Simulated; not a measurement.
# Ba2Hg2Ge2Se8, a composed functional: a self-consistent calculation at fixed positions

Program: an electronic-structure code (development build), plane waves with its own PAW datasets. The cell matches entry 4002952 of the Crystallography Open Database, at 1.009 times its volume per atom.

## Input

Lengths are in Å, energies in eV and positions fractional. Keys for the starting density, mixing and convergence are left out.

```yaml
crystal:
  lattice:
    - [-11.28884, 0.0, 0.0]
    - [0.0, -5.533086, 3.352399]
    - [0.0, 5.533086, 3.352399]
  atoms:
    - { symbol: Ba, position: [0.0, 0.99968, 0.99968] }
    - { symbol: Ba, position: [0.5, 0.99968, 0.99968] }
    - { symbol: Hg, position: [0.75, 0.60214, 0.26426] }
    - { symbol: Hg, position: [0.25, 0.26426, 0.60214] }
    - { symbol: Ge, position: [0.75, 0.26324, 0.69656] }
    - { symbol: Ge, position: [0.25, 0.69656, 0.26324] }
    - { symbol: Se, position: [0.41699, 0.92513, 0.46627] }
    - { symbol: Se, position: [0.58301, 0.46627, 0.92513] }
    - { symbol: Se, position: [0.08301, 0.92513, 0.46627] }
    - { symbol: Se, position: [0.91699, 0.46627, 0.92513] }
    - { symbol: Se, position: [0.75, 0.89248, 0.69392] }
    - { symbol: Se, position: [0.25, 0.69392, 0.89248] }
    - { symbol: Se, position: [0.75, 0.18434, 0.30746] }
    - { symbol: Se, position: [0.25, 0.30746, 0.18434] }
kpoints:
  mp_grid: { grid: [2, 3, 3], shift: [0.0, 0.0, 0.0] }
magnetization:
  spin_polarized: false
scf:
  occupations: { method: methfessel_paxton, width: 0.1974 }
  lower_state_search: "off"
hamiltonian:
  pseudopotentials: { kind: paw }
  xc: { exchange: { rpbe: 0.22, pbe: 0.78 }, correlation: pbe }
basis:
  ecutwfc: 420
```

## Result

- Free energy: -91903.7969 eV per cell, -6564.5569 eV per atom (its zero depends on the PAW datasets)
- Energy extrapolated to zero smearing: -91903.7969 eV per cell
- Valence electrons: 216
- k-points at the start of the run: 8
- Spin: not polarised

Electrons near each atom are the smooth valence density's integral over a sphere (radii in Å: Ba 1.40, Hg 1.40, Ge 1.40, Se 1.40). The spheres may overlap, only waves up to 11 Å⁻¹ are summed, and the values aren't ionic charges.

| Atom | Electrons |
|---|---|
| Ba 1 | 7.33 |
| Ba 2 | 7.33 |
| Hg 3 | 18.56 |
| Hg 4 | 18.56 |
| Ge 5 | 13.14 |
| Ge 6 | 13.14 |
| Se 7 | 15.03 |
| Se 8 | 15.03 |
| Se 9 | 15.03 |
| Se 10 | 15.03 |
| Se 11 | 15.09 |
| Se 12 | 15.09 |
| Se 13 | 15.07 |
| Se 14 | 15.07 |

Long-wave Fourier components of the smooth valence density, as its integral over the cell times exp(-iG·r), in electrons:

| h k l | d, Å | Re | Im |
|---|---|---|---|
| 0 0 1 | 5.734 | -1.94 | -4.67 |
| 0 1 0 | 5.734 | -1.94 | -4.67 |
| 2 0 0 | 5.644 | -73.2 | 0.00 |
| 0 1 -1 | 5.533 | -51.9 | 0.00 |
| 1 0 1 | 5.113 | -9.62 | 8.72 |
| 1 0 -1 | 5.113 | 9.62 | 8.72 |
| 1 1 0 | 5.113 | 9.62 | -8.72 |
| 1 -1 0 | 5.113 | -9.62 | -8.72 |
| 1 1 -1 | 4.968 | 18.3 | 0.00 |
| 1 -1 1 | 4.968 | -18.3 | 0.00 |
| 2 0 1 | 4.023 | 21.2 | 13.5 |
| 2 0 -1 | 4.023 | 21.2 | -13.5 |
| 2 1 0 | 4.023 | 21.2 | 13.5 |
| 2 -1 0 | 4.023 | 21.2 | -13.5 |

This state isn't known to be the ground state.
